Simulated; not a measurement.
# As8Sr6, r2SCAN: a self-consistent calculation at fixed positions

Program: an electronic-structure code (development build), plane waves with its own PAW datasets. The cell is a known structure type with other elements put in, then strained and with its atoms displaced. It was generated, and needn't be a real material.

## Input

Lengths are in Å, energies in eV and positions fractional. Keys for the starting density, mixing and convergence are left out.

```yaml
crystal:
  lattice:
    - [-7.400868, 0.038668, 3.083645]
    - [-0.056797, -0.115256, 6.030138]
    - [-0.146643, 9.122853, 2.84419]
  atoms:
    - { symbol: As, position: [0.301519, 0.444002, 0.840625] }
    - { symbol: As, position: [0.690957, 0.608847, 0.155502] }
    - { symbol: As, position: [0.193771, 0.00772, 0.345838] }
    - { symbol: As, position: [0.808223, 0.536964, 0.652214] }
    - { symbol: As, position: [0.850713, 0.828418, 0.000646] }
    - { symbol: As, position: [0.152167, 0.676621, 0.98666] }
    - { symbol: As, position: [0.654539, 0.929073, 0.495878] }
    - { symbol: As, position: [0.339275, 0.074239, 0.504522] }
    - { symbol: Sr, position: [0.508187, 0.195598, 0.155883] }
    - { symbol: Sr, position: [0.490771, 0.834115, 0.828288] }
    - { symbol: Sr, position: [0.997627, 0.924365, 0.658052] }
    - { symbol: Sr, position: [0.003105, 0.591561, 0.332952] }
    - { symbol: Sr, position: [0.002666, 0.245248, 0.002307] }
    - { symbol: Sr, position: [0.499397, 0.492487, 0.500581] }
kpoints:
  mp_grid: { grid: [3, 4, 2], shift: [0.0, 0.5, 0.0] }
magnetization:
  spin_polarized: false
scf:
  occupations: { method: fermi_dirac }
  lower_state_search: "off"
hamiltonian:
  pseudopotentials: { kind: paw }
  xc: r2scan
basis:
  ecutwfc: 500
```

## Result

- Free energy: -60261.2932 eV per cell, -4304.3781 eV per atom (its zero depends on the PAW datasets)
- Energy extrapolated to zero smearing: -60261.2916 eV per cell
- Valence electrons: 180
- k-points at the start of the run: 12
- Spin: not polarised

Electrons near each atom are the smooth valence density's integral over a sphere (radii in Å: As 1.40, Sr 1.40). The spheres may overlap, only waves up to 11 Å⁻¹ are summed, and the values aren't ionic charges.

| Atom | Electrons |
|---|---|
| As 1 | 14.38 |
| As 2 | 14.23 |
| As 3 | 14.28 |
| As 4 | 14.20 |
| As 5 | 14.45 |
| As 6 | 14.60 |
| As 7 | 14.33 |
| As 8 | 14.42 |
| Sr 9 | 7.99 |
| Sr 10 | 8.01 |
| Sr 11 | 8.02 |
| Sr 12 | 8.02 |
| Sr 13 | 8.03 |
| Sr 14 | 8.02 |

Long-wave Fourier components of the smooth valence density, as the integral over the cell of the density times exp(-iG·r), in electrons:

| h k l | d, Å | Re | Im |
|---|---|---|---|
| 0 0 1 | 9.173 | -0.83 | 1.38 |
| 1 0 0 | 7.370 | 1.35 | -0.96 |
| 1 0 1 | 5.821 | 21.6 | 0.49 |
| 1 0 -1 | 5.672 | 16.4 | -0.20 |
| 1 1 0 | 5.409 | -27.4 | 1.30 |
| 0 1 0 | 5.371 | 0.96 | 28.2 |
| 1 1 1 | 5.332 | 0.75 | 29.8 |
| 0 1 1 | 5.239 | -28.8 | 0.78 |
| 0 0 2 | 4.587 | 32.0 | 0.29 |
| 0 1 -1 | 4.201 | -21.1 | 24.0 |
| 1 1 -1 | 4.190 | 23.1 | 21.7 |
| 1 1 2 | 4.085 | -21.4 | 23.4 |
| 0 1 2 | 4.017 | 22.8 | 19.5 |
| 1 0 2 | 3.941 | 43.5 | 2.20 |

This state isn't known to be the ground state.
